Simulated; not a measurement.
# LiBa2OsO6, PBE: a self-consistent calculation at fixed positions

Program: an electronic-structure code (development build), plane waves with its own PAW datasets. The cell is strained, with displaced atoms. It was generated, and needn't be a real material.

## Input

Lengths are in Å, energies in eV and positions fractional. Keys for the starting density, mixing and convergence are left out.

```yaml
crystal:
  lattice:
    - [0.132589, 4.104647, 4.030045]
    - [4.149118, 0.141556, 4.021078]
    - [4.211276, 4.157838, 0.079398]
  atoms:
    - { symbol: Li, position: [0.480172, 0.506888, 0.5241] }
    - { symbol: Ba, position: [0.24613, 0.252501, 0.249457] }
    - { symbol: Ba, position: [0.753733, 0.727631, 0.758188] }
    - { symbol: Os, position: [0.026152, 0.006237, 0.997177] }
    - { symbol: O, position: [0.780595, 0.239415, 0.208966] }
    - { symbol: O, position: [0.207958, 0.773088, 0.233848] }
    - { symbol: O, position: [0.242915, 0.765568, 0.769705] }
    - { symbol: O, position: [0.766321, 0.227203, 0.756419] }
    - { symbol: O, position: [0.220584, 0.240982, 0.768144] }
    - { symbol: O, position: [0.76542, 0.753491, 0.244271] }
kpoints:
  mp_grid: { grid: [4, 4, 4], shift: [0.5, 0.0, 0.0] }
magnetization:
  spin_polarized: false
scf:
  occupations: { method: fermi_dirac }
  lower_state_search: "off"
hamiltonian:
  pseudopotentials: { kind: paw }
  xc: pbe
basis:
  ecutwfc: 420
```

## Result

- Free energy: -26897.2486 eV per cell, -2689.7249 eV per atom (its zero depends on the PAW datasets)
- Energy extrapolated to zero smearing: -26897.1703 eV per cell
- Valence electrons: 75
- k-points at the start of the run: 32
- Spin: not polarised

Electrons near each atom are the smooth valence density's integral over a sphere (radii in Å: Li 1.40, Ba 1.40, Os 1.40, O 0.95). The spheres may overlap, only waves up to 11 Å⁻¹ are summed, and the values aren't ionic charges.

| Atom | Electrons |
|---|---|
| Li 1 | 3.08 |
| Ba 2 | 7.40 |
| Ba 3 | 7.41 |
| Os 4 | 16.69 |
| O 5 | 5.75 |
| O 6 | 5.86 |
| O 7 | 5.69 |
| O 8 | 5.63 |
| O 9 | 5.87 |
| O 10 | 5.63 |

Long-wave Fourier components of the smooth valence density, as its integral over the cell times exp(-iG·r), in electrons:

| h k l | d, Å | Re | Im |
|---|---|---|---|
| 1 1 1 | 4.814 | 14.0 | -1.65 |
| 0 0 1 | 4.689 | 13.7 | 0.71 |
| 1 0 0 | 4.612 | 14.5 | -1.86 |
| 0 1 0 | 4.597 | 11.5 | -0.39 |
| 0 1 1 | 4.110 | 13.3 | -1.50 |
| 1 0 1 | 4.056 | 13.3 | -2.58 |
| 1 1 0 | 3.985 | 12.9 | -3.45 |
| 1 1 2 | 2.958 | 8.85 | -3.54 |
| 1 2 1 | 2.885 | 7.82 | -0.52 |
| 2 1 1 | 2.873 | 8.01 | -5.58 |
| 1 0 -1 | 2.837 | 8.00 | 0.03 |
| 1 -1 0 | 2.821 | 7.96 | -1.05 |
| 0 1 -1 | 2.813 | 7.58 | -0.68 |
| 1 2 2 | 2.518 | 2.62 | -1.13 |

This state isn't known to be the ground state.
